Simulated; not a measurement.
# H2Th, r2SCAN with spin-orbit coupling: a self-consistent calculation at fixed positions

Program: an electronic-structure code (development build), plane waves with its own PAW datasets. The cell is a known structure type with other elements put in, at an estimated volume. It was generated, and needn't be a real material.

## Input

Lengths are in Å, energies in eV and positions fractional. Keys for the starting density, mixing and convergence are left out.

```yaml
crystal:
  lattice:
    - [3.893087, 0.0, 0.0]
    - [-1.946543, 3.371512, 0.0]
    - [0.0, 0.0, 3.692577]
  atoms:
    - { symbol: H, position: [0.3333, 0.6667, 0.5] }
    - { symbol: H, position: [0.6666, 0.3333, 0.5] }
    - { symbol: Th, position: [0.0, 0.0, 0.0] }
kpoints:
  mp_grid: { grid: [5, 5, 5], shift: [0.0, 0.0, 0.0] }
magnetization:
  noncollinear: true
  spin_orbit: true
scf:
  occupations: { method: gaussian, width: 0.1695 }
hamiltonian:
  pseudopotentials: { kind: paw_fr }
  xc: r2scan
basis:
  ecutwfc: 500
```

## Result

- Free energy: -13244.7463 eV per cell, -4414.9154 eV per atom (its zero depends on the PAW datasets)
- Energy extrapolated to zero smearing: -13244.7313 eV per cell
- Valence electrons: 14
- k-points at the start of the run: 27
- Spin: spinor wavefunctions, with every site's spin moment under 0.01 μB

Electrons near each atom are the smooth valence density's integral over a sphere (radii in Å: H 0.66, Th 1.40). The spheres may overlap, only waves up to 11 Å⁻¹ are summed, and the values aren't ionic charges.

| Atom | Electrons |
|---|---|
| H 1 | 0.56 |
| H 2 | 0.56 |
| Th 3 | 8.38 |

Long-wave Fourier components of the smooth valence density, as its integral over the cell times exp(-iG·r), in electrons:

| h k l | d, Å | Re | Im |
|---|---|---|---|
| 0 0 1 | 3.693 | 3.79 | 0.00 |
| 1 0 0 | 3.372 | 3.86 | 0.00 |
| 1 -1 0 | 3.372 | 3.86 | 0.00 |
| 0 1 0 | 3.372 | 3.86 | 0.00 |
| 1 0 1 | 2.490 | 2.91 | 0.00 |
| 1 0 -1 | 2.490 | 2.91 | 0.00 |
| 1 -1 1 | 2.490 | 2.91 | 0.00 |
| 1 -1 -1 | 2.490 | 2.91 | 0.00 |
| 0 1 1 | 2.490 | 2.91 | 0.00 |
| 0 1 -1 | 2.490 | 2.91 | 0.00 |
| 2 -1 0 | 1.946 | 1.86 | 0.00 |
| 1 1 0 | 1.946 | 1.86 | 0.00 |
| 1 -2 0 | 1.946 | 1.86 | 0.00 |
| 0 0 2 | 1.846 | 1.53 | 0.00 |

A later search on this cell and these settings reached a state 6.8 meV per atom lower, so the state above isn't the ground state.
